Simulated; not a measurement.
# Pd4As4Se4, a composed functional: a self-consistent calculation at fixed positions

Program: an electronic-structure code (development build), plane waves with its own PAW datasets. The cell is strained, with displaced atoms. It was generated, and needn't be a real material.

## Input

Lengths are in Å, energies in eV and positions fractional. Keys for the starting density, mixing and convergence are left out.

```yaml
crystal:
  lattice:
    - [6.128319, 0.176111, 0.011052]
    - [0.176111, 5.957857, -0.066783]
    - [0.011052, -0.066783, 6.280149]
  atoms:
    - { symbol: Pd, position: [0.988984, 0.973636, 0.995173] }
    - { symbol: Pd, position: [0.514847, 0.993499, 0.500597] }
    - { symbol: Pd, position: [0.470048, 0.503079, 0.000494] }
    - { symbol: Pd, position: [0.012155, 0.479281, 0.480799] }
    - { symbol: As, position: [0.624316, 0.59227, 0.622886] }
    - { symbol: As, position: [0.899265, 0.371903, 0.094183] }
    - { symbol: As, position: [0.100309, 0.892168, 0.380424] }
    - { symbol: As, position: [0.365043, 0.121139, 0.90864] }
    - { symbol: Se, position: [0.37643, 0.376923, 0.389455] }
    - { symbol: Se, position: [0.097676, 0.626187, 0.896751] }
    - { symbol: Se, position: [0.89158, 0.079945, 0.609138] }
    - { symbol: Se, position: [0.635206, 0.863353, 0.114248] }
kpoints:
  mp_grid: { grid: [3, 3, 3], shift: [0.5, 0.0, 0.5] }
magnetization:
  spin_polarized: false
scf:
  occupations: { method: fermi_dirac }
  lower_state_search: "off"
hamiltonian:
  pseudopotentials: { kind: paw }
  xc: { exchange: r2scan, correlation: pbesol }
basis:
  ecutwfc: 500
```

## Result

- Free energy: -69395.2145 eV per cell, -5782.9345 eV per atom (its zero depends on the PAW datasets)
- Energy extrapolated to zero smearing: -69395.1398 eV per cell
- Valence electrons: 196
- k-points at the start of the run: 14
- Spin: not polarised

Electrons near each atom are the smooth valence density's integral over a sphere (radii in Å: Pd 1.40, As 1.40, Se 1.40). The spheres may overlap, only waves up to 11 Å⁻¹ are summed, and the values aren't ionic charges.

| Atom | Electrons |
|---|---|
| Pd 1 | 17.74 |
| Pd 2 | 17.34 |
| Pd 3 | 17.43 |
| Pd 4 | 17.40 |
| As 5 | 13.97 |
| As 6 | 14.08 |
| As 7 | 14.22 |
| As 8 | 13.97 |
| Se 9 | 15.22 |
| Se 10 | 15.42 |
| Se 11 | 15.35 |
| Se 12 | 15.16 |

Long-wave Fourier components of the smooth valence density, as its integral over the cell times exp(-iG·r), in electrons:

| h k l | d, Å | Re | Im |
|---|---|---|---|
| 0 0 1 | 6.279 | 3.14 | -2.33 |
| 1 0 0 | 6.120 | 6.60 | -0.71 |
| 0 1 0 | 5.949 | 1.14 | 2.53 |
| 1 1 0 | 4.396 | -1.68 | 9.60 |
| 1 0 1 | 4.393 | -0.15 | -1.77 |
| 1 0 -1 | 4.373 | 4.11 | -3.14 |
| 0 1 -1 | 4.367 | -1.19 | 5.78 |
| 0 1 1 | 4.272 | -3.25 | 6.33 |
| 1 -1 0 | 4.147 | 10.2 | 4.96 |
| 1 1 -1 | 3.623 | 10.6 | -3.57 |
| 1 1 1 | 3.579 | 13.0 | 5.99 |
| 1 -1 1 | 3.490 | 15.7 | -1.88 |
| 1 -1 -1 | 3.431 | 8.15 | -3.39 |
| 0 0 2 | 3.139 | 65.6 | 3.01 |

This state isn't known to be the ground state.
